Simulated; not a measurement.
# F6FeNb, PBE +U: a self-consistent calculation at fixed positions

Program: an electronic-structure code (development build), plane waves with its own PAW datasets. The cell matches entry 1000243 of the Crystallography Open Database, at 0.986 times its volume per atom.

## Input

Lengths are in Å, energies in eV and positions fractional. Keys for the starting density, mixing and convergence are left out.

```yaml
crystal:
  lattice:
    - [2.69694198, 1.55708207, 4.66798208]
    - [-2.69694198, 1.55708207, 4.66798208]
    - [0.0, -3.11416414, 4.66798208]
  atoms:
    - { symbol: F, position: [0.3454, 0.1687, 0.7457] }
    - { symbol: F, position: [0.7457, 0.3454, 0.1687] }
    - { symbol: F, position: [0.1687, 0.7457, 0.3454] }
    - { symbol: F, position: [0.6546, 0.8313, 0.2543] }
    - { symbol: F, position: [0.2543, 0.6546, 0.8313] }
    - { symbol: F, position: [0.8313, 0.2543, 0.6546] }
    - { symbol: Fe, position: [0.0, 0.0, 0.0] }
    - { symbol: Nb, position: [0.5, 0.5, 0.5] }
kpoints:
  mp_grid: { grid: [4, 4, 4], shift: [0.0, 0.0, 0.0] }
magnetization:
  spin_polarized: true
scf:
  occupations: { method: cold, width: 0.2157 }
hamiltonian:
  pseudopotentials: { kind: paw }
  xc: pbe
  hubbard:
    projectors: all-electron-ortho-atomic
    sites: [{ species: Fe, l: d, u_eff: 4.58 }]
basis:
  ecutwfc: 420
```

## Result

- Free energy: -13886.1124 eV per cell, -1735.7640 eV per atom (its zero depends on the PAW datasets)
- Energy extrapolated to zero smearing: -13886.0898 eV per cell
- Valence electrons: 71
- k-points at the start of the run: 36 (the crystal's symmetry wasn't imposed)
- Spin: collinear
- Total spin moment of the cell: about 3.0 μB

Electrons near each atom are the smooth valence density's integral over a sphere (radii in Å: F 0.96, Fe 1.40, Nb 1.40). The spheres may overlap, only waves up to 11 Å⁻¹ are summed, and the values aren't ionic charges. The spin moments are the program's own, from other spheres that don't overlap.

| Atom | Electrons | Spin moment, μB |
|---|---|---|
| F 1 | 6.76 | 0.01 |
| F 2 | 6.76 | 0.01 |
| F 3 | 6.77 | 0.01 |
| F 4 | 6.76 | 0.01 |
| F 5 | 6.76 | 0.01 |
| F 6 | 6.77 | 0.01 |
| Fe 7 | 15.34 | 3.44 |
| Nb 8 | 12.08 | -0.45 |

Eigenvalues of the Hubbard occupation matrices (spin up; spin down):

- Fe 7 3d: 0.99 0.99 1.00 1.00 1.00; 0.04 0.04 0.07 0.09 0.99

Long-wave Fourier components of the smooth valence density, as its integral over the cell times exp(-iG·r), in electrons:

| h k l | d, Å | Re | Im |
|---|---|---|---|
| 1 1 1 | 4.668 | 1.73 | 0.00 |
| 0 0 1 | 4.431 | 2.86 | 0.00 |
| 0 1 0 | 4.431 | 2.85 | 0.00 |
| 1 0 0 | 4.431 | 2.88 | 0.00 |
| 1 1 0 | 3.886 | 29.4 | 0.00 |
| 0 1 1 | 3.886 | 29.4 | 0.00 |
| 1 0 1 | 3.886 | 29.4 | 0.00 |
| 1 1 2 | 2.801 | 9.79 | 0.00 |
| 1 2 1 | 2.801 | 9.77 | 0.00 |
| 2 1 1 | 2.801 | 9.80 | 0.00 |
| 0 1 -1 | 2.697 | 3.65 | 0.00 |
| 1 0 -1 | 2.697 | 3.62 | 0.00 |
| 1 -1 0 | 2.697 | 3.66 | 0.00 |
| 2 2 1 | 2.402 | 4.87 | 0.00 |

This state isn't known to be the ground state.
